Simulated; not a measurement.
# In4F12, a composed functional: a self-consistent calculation at fixed positions

Program: an electronic-structure code (development build), plane waves with its own PAW datasets. The cell is a slab in vacuum. It was generated, and needn't be a real material.

## Input

Lengths are in Å, energies in eV and positions fractional. Keys for the starting density, mixing and convergence are left out.

```yaml
crystal:
  lattice:
    - [5.576156, 0.0, 0.0]
    - [-0.580321, -7.724873, 0.0]
    - [0.0, 0.0, 21.7968724]
  atoms:
    - { symbol: In, position: [0.549936, 0.54846, 0.48409104] }
    - { symbol: In, position: [0.060639, 0.059117, 0.60404953] }
    - { symbol: In, position: [0.549678, 0.056606, 0.48570712] }
    - { symbol: In, position: [0.073151, 0.550519, 0.6100358] }
    - { symbol: F, position: [0.258023, 0.512479, 0.440911] }
    - { symbol: F, position: [0.752786, 0.983227, 0.5596551] }
    - { symbol: F, position: [0.864824, 0.109357, 0.43739841] }
    - { symbol: F, position: [0.370411, 0.620769, 0.55800287] }
    - { symbol: F, position: [0.56967, 0.810958, 0.45495027] }
    - { symbol: F, position: [0.028858, 0.312, 0.57719471] }
    - { symbol: F, position: [0.354018, 0.094718, 0.41132773] }
    - { symbol: F, position: [0.862294, 0.606073, 0.52723202] }
    - { symbol: F, position: [0.760758, 0.498948, 0.40750382] }
    - { symbol: F, position: [0.23632, 0.002049, 0.53504658] }
    - { symbol: F, position: [0.033592, 0.810079, 0.3899642] }
    - { symbol: F, position: [0.54822, 0.302033, 0.51557956] }
kpoints:
  mp_grid: { grid: [3, 3, 1], shift: [0.0, 0.0, 0.0] }
magnetization:
  spin_polarized: false
scf:
  occupations: { method: fermi_dirac }
  lower_state_search: "off"
hamiltonian:
  pseudopotentials: { kind: paw }
  xc: { exchange: slater, correlation: pbe }
efield:
  axis: 3
  dipole_correction: true
basis:
  ecutwfc: 420
```

## Result

- Free energy: -31007.1431 eV per cell, -1937.9464 eV per atom (its zero depends on the PAW datasets)
- Energy extrapolated to zero smearing: -31006.8392 eV per cell
- Valence electrons: 136
- k-points at the start of the run: 5
- Spin: not polarised

Electrons near each atom are the smooth valence density's integral over a sphere (radii in Å: In 1.40, F 0.96). The spheres may overlap, only waves up to 11 Å⁻¹ are summed, and the values aren't ionic charges.

| Atom | Electrons |
|---|---|
| In 1 | 12.13 |
| In 2 | 11.79 |
| In 3 | 11.96 |
| In 4 | 11.52 |
| F 5 | 6.60 |
| F 6 | 6.69 |
| F 7 | 6.49 |
| F 8 | 6.70 |
| F 9 | 6.67 |
| F 10 | 6.69 |
| F 11 | 6.51 |
| F 12 | 6.66 |
| F 13 | 6.45 |
| F 14 | 6.74 |
| F 15 | 6.24 |
| F 16 | 6.72 |

Long-wave Fourier components of the smooth valence density, as its integral over the cell times exp(-iG·r), in electrons:

| h k l | d, Å | Re | Im |
|---|---|---|---|
| 0 0 1 | 21.797 | -122 | 5.78 |
| 0 0 2 | 10.898 | 85.9 | -8.04 |
| 0 1 0 | 7.725 | 0.41 | 0.69 |
| 0 1 1 | 7.281 | 2.86 | -1.76 |
| 0 1 -1 | 7.281 | -3.76 | 1.30 |
| 0 0 3 | 7.266 | -41.4 | 5.79 |
| 0 1 2 | 6.302 | -4.66 | 1.23 |
| 0 1 -2 | 6.302 | 5.49 | -2.73 |
| 1 0 0 | 5.561 | 0.83 | 0.01 |
| 0 0 4 | 5.449 | 3.57 | -0.99 |
| 1 0 1 | 5.388 | 11.1 | 11.5 |
| 1 0 -1 | 5.388 | -1.63 | -15.3 |
| 0 1 3 | 5.293 | 4.48 | 0.32 |
| 0 1 -3 | 5.293 | -4.60 | 2.32 |

This state isn't known to be the ground state.
